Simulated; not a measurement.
# I2CH2, a composed functional: a self-consistent calculation at fixed positions

Program: an electronic-structure code (development build), plane waves with its own PAW datasets. The cell is disordered. It was generated, and needn't be a real material.

## Input

Lengths are in Å, energies in eV and positions fractional. Keys for the starting density, mixing and convergence are left out.

```yaml
crystal:
  lattice:
    - [4.274024, 0.519037, 0.867341]
    - [-0.244244, 5.912101, -0.459009]
    - [0.003594, -0.91365, 4.980279]
  atoms:
    - { symbol: I, position: [0.702248, 0.295795, 0.34307] }
    - { symbol: I, position: [0.206982, 0.698535, 0.964211] }
    - { symbol: C, position: [0.761984, 0.876401, 0.615433] }
    - { symbol: H, position: [0.282105, 0.893842, 0.507997] }
    - { symbol: H, position: [0.424179, 0.205291, 0.877386] }
kpoints:
  mp_grid: { grid: [4, 3, 4], shift: [0.0, 0.5, 0.5] }
magnetization:
  spin_polarized: false
scf:
  occupations: { method: fermi_dirac, width: 0.0228 }
  lower_state_search: "off"
hamiltonian:
  pseudopotentials: { kind: paw }
  xc: { exchange: rpbe, correlation: pbe }
basis:
  ecutwfc: 420
```

## Result

- Free energy: -15317.7847 eV per cell, -3063.5569 eV per atom (its zero depends on the PAW datasets)
- Energy extrapolated to zero smearing: -15317.7764 eV per cell
- Valence electrons: 40
- k-points at the start of the run: 24
- Spin: not polarised

Electrons near each atom are the smooth valence density's integral over a sphere (radii in Å: I 1.40, C 1.06, H 0.66). The spheres may overlap, only waves up to 11 Å⁻¹ are summed, and the values aren't ionic charges.

| Atom | Electrons |
|---|---|
| I 1 | 14.88 |
| I 2 | 14.86 |
| C 3 | 2.84 |
| H 4 | 0.43 |
| H 5 | 0.41 |

Long-wave Fourier components of the smooth valence density, as its integral over the cell times exp(-iG·r), in electrons:

| h k l | d, Å | Re | Im |
|---|---|---|---|
| 0 1 0 | 5.701 | -5.36 | 1.83 |
| 0 0 1 | 4.800 | 3.16 | -5.64 |
| 1 0 0 | 4.298 | -0.98 | 1.66 |
| 0 1 -1 | 4.290 | 9.89 | 12.5 |
| 1 1 0 | 3.634 | 19.4 | 8.45 |
| 1 0 1 | 3.569 | 14.6 | -15.0 |
| 0 1 1 | 3.261 | -14.8 | 16.7 |
| 1 -1 0 | 3.261 | -18.3 | -4.89 |
| 1 -1 1 | 3.185 | -11.7 | 8.78 |
| 1 0 -1 | 2.929 | -4.98 | -18.3 |
| 1 1 -1 | 2.906 | 5.36 | 12.3 |
| 1 1 1 | 2.888 | 0.55 | -2.49 |
| 0 2 0 | 2.851 | -16.0 | 1.64 |
| 0 2 -1 | 2.808 | -7.92 | -15.2 |

This state isn't known to be the ground state.
